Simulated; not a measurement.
# MgK2H4, PBE: a self-consistent calculation at fixed positions

Program: an electronic-structure code (development build), plane waves with its own PAW datasets. The cell matches entry 1525678 of the Crystallography Open Database, at 0.993 times its volume per atom.

## Input

Lengths are in Å, energies in eV and positions fractional. Keys for the starting density, mixing and convergence are left out.

```yaml
crystal:
  lattice:
    - [0.0, 4.026536, 0.0]
    - [4.026536, 0.0, 0.0]
    - [2.013268, 2.013268, -6.779945]
  atoms:
    - { symbol: Mg, position: [0.0, 0.0, 0.0], spin: 0.1429 }
    - { symbol: K, position: [0.3513, 0.3513, 0.2974], spin: 0.1429 }
    - { symbol: K, position: [0.6487, 0.6487, 0.7026], spin: 0.1429 }
    - { symbol: H, position: [0.1472, 0.1472, 0.7056], spin: 0.1429 }
    - { symbol: H, position: [0.8528, 0.8528, 0.2944], spin: 0.1429 }
    - { symbol: H, position: [0.5, 0.0, 0.0], spin: 0.1429 }
    - { symbol: H, position: [0.0, 0.5, 0.0], spin: 0.1429 }
kpoints:
  mp_grid: { grid: [5, 5, 3], shift: [0.5, 0.5, 0.5] }
magnetization:
  spin_polarized: true
scf:
  occupations: { method: fermi_dirac, width: 0.0332 }
hamiltonian:
  pseudopotentials: { kind: paw }
  xc: pbe
basis:
  ecutwfc: 420
total_charge: 1.0
```

## Result

- Free energy: -5066.7952 eV per cell, -723.8279 eV per atom (its zero depends on the PAW datasets)
- Energy extrapolated to zero smearing: -5066.7930 eV per cell
- Valence electrons: 31
- k-points at the start of the run: 24
- Spin: collinear
- Total spin moment of the cell: about 1.0 μB

Electrons near each atom are the smooth valence density's integral over a sphere (radii in Å: Mg 1.40, K 1.40, H 0.66). The spheres may overlap, only waves up to 11 Å⁻¹ are summed, and the values aren't ionic charges. The spin moments are the program's own, from other spheres that don't overlap.

| Atom | Electrons | Spin moment, μB |
|---|---|---|
| Mg 1 | 8.93 | 0.00 |
| K 2 | 7.80 | 0.01 |
| K 3 | 7.80 | 0.01 |
| H 4 | 0.58 | 0.20 |
| H 5 | 0.58 | 0.20 |
| H 6 | 0.61 | 0.16 |
| H 7 | 0.61 | 0.16 |

Long-wave Fourier components of the smooth valence density, as its integral over the cell times exp(-iG·r), in electrons:

| h k l | d, Å | Re | Im |
|---|---|---|---|
| 0 0 1 | 6.780 | 5.98 | 0.00 |
| 0 1 0 | 3.860 | 1.58 | 0.00 |
| 0 1 1 | 3.860 | 1.58 | 0.00 |
| 1 0 0 | 3.860 | 1.58 | 0.00 |
| 1 0 1 | 3.860 | 1.58 | 0.00 |
| 0 0 2 | 3.390 | -1.71 | 0.00 |
| 0 1 2 | 3.007 | 15.3 | 0.00 |
| 0 1 -1 | 3.007 | 15.3 | 0.00 |
| 1 0 2 | 3.007 | 15.3 | 0.00 |
| 1 0 -1 | 3.007 | 15.3 | 0.00 |
| 1 1 1 | 2.847 | 16.5 | 0.00 |
| 1 -1 0 | 2.847 | 16.5 | 0.00 |
| 1 1 0 | 2.625 | 2.38 | 0.00 |
| 1 1 2 | 2.625 | 2.38 | 0.00 |

This state isn't known to be the ground state.
